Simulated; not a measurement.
# CsMn2Ba2O8, PBE +U: a self-consistent calculation at fixed positions

Program: an electronic-structure code (development build), plane waves with its own PAW datasets. The cell is a crystal's, with a point defect. It was generated, and needn't be a real material.

## Input

Lengths are in Å, energies in eV and positions fractional. Keys for the starting density, mixing and convergence are left out.

```yaml
crystal:
  lattice:
    - [6.02923, 0.044543, -0.045443]
    - [-2.97604, 5.179351, 0.029332]
    - [-3.058636, 1.72116, 7.239644]
  atoms:
    - { symbol: Cs, position: [0.981671, 0.989311, 0.007471] }
    - { symbol: Mn, position: [0.426301, 0.58669, 0.223352], spin: 4.5 }
    - { symbol: Mn, position: [0.597737, 0.417409, 0.77486], spin: 4.5 }
    - { symbol: Ba, position: [0.204048, 0.808374, 0.599759] }
    - { symbol: Ba, position: [0.766397, 0.201733, 0.378797] }
    - { symbol: O, position: [0.705483, 0.747477, 0.681619] }
    - { symbol: O, position: [0.243178, 0.272594, 0.688175] }
    - { symbol: O, position: [0.719655, 0.264018, 0.685544] }
    - { symbol: O, position: [0.753399, 0.721358, 0.301506] }
    - { symbol: O, position: [0.273007, 0.258905, 0.31564] }
    - { symbol: O, position: [0.253284, 0.727717, 0.302318] }
    - { symbol: O, position: [0.325922, 0.661089, 0.989558] }
    - { symbol: O, position: [0.670967, 0.32833, 0.011089] }
kpoints:
  mp_grid: { grid: [4, 4, 3], shift: [0.5, 0.0, 0.0] }
magnetization:
  spin_polarized: true
scf:
  occupations: { method: fermi_dirac }
hamiltonian:
  pseudopotentials: { kind: paw }
  xc: pbe
  hubbard:
    projectors: all-electron-ortho-atomic
    sites: [{ species: Mn, l: d, u_eff: 6.5 }]
basis:
  ecutwfc: 420
```

## Result

- Free energy: -29900.1976 eV per cell, -2300.0152 eV per atom (its zero depends on the PAW datasets)
- Energy extrapolated to zero smearing: -29900.1189 eV per cell
- Valence electrons: 107
- k-points at the start of the run: 24
- Spin: collinear
- Total spin moment of the cell: about 3.0 μB

Electrons near each atom are the smooth valence density's integral over a sphere (radii in Å: Cs 1.40, Mn 1.40, Ba 1.40, O 0.95). The spheres may overlap, only waves up to 11 Å⁻¹ are summed, and the values aren't ionic charges. The spin moments are the program's own, from other spheres that don't overlap.

| Atom | Electrons | Spin moment, μB |
|---|---|---|
| Cs 1 | 6.74 | -0.05 |
| Mn 2 | 16.55 | 2.21 |
| Mn 3 | 16.27 | 2.31 |
| Ba 4 | 7.33 | 0.00 |
| Ba 5 | 7.33 | 0.00 |
| O 6 | 5.64 | -0.22 |
| O 7 | 5.54 | -0.35 |
| O 8 | 5.54 | -0.34 |
| O 9 | 5.69 | -0.18 |
| O 10 | 5.65 | -0.20 |
| O 11 | 5.48 | -0.46 |
| O 12 | 5.61 | -0.25 |
| O 13 | 5.61 | -0.25 |

Long-wave Fourier components of the smooth valence density, as its integral over the cell times exp(-iG·r), in electrons:

| h k l | d, Å | Re | Im |
|---|---|---|---|
| 0 0 1 | 7.214 | -1.82 | -1.48 |
| 1 0 0 | 5.088 | -21.6 | 2.21 |
| 1 -1 -1 | 5.057 | -17.7 | 2.17 |
| 0 1 0 | 5.054 | -20.6 | 0.26 |
| 1 0 -1 | 4.746 | 10.3 | 1.22 |
| 0 1 1 | 4.693 | 9.53 | 0.84 |
| 1 -1 0 | 4.648 | 12.0 | -1.40 |
| 1 -1 -2 | 3.770 | -21.0 | 1.81 |
| 1 0 1 | 3.745 | -17.4 | 0.73 |
| 0 1 -1 | 3.744 | -19.6 | 0.20 |
| 0 0 2 | 3.607 | -26.9 | -1.60 |
| 1 0 -2 | 3.360 | 22.0 | -2.15 |
| 0 1 2 | 3.332 | 23.7 | -0.46 |
| 1 -1 1 | 3.298 | 20.9 | 0.40 |

This state isn't known to be the ground state.
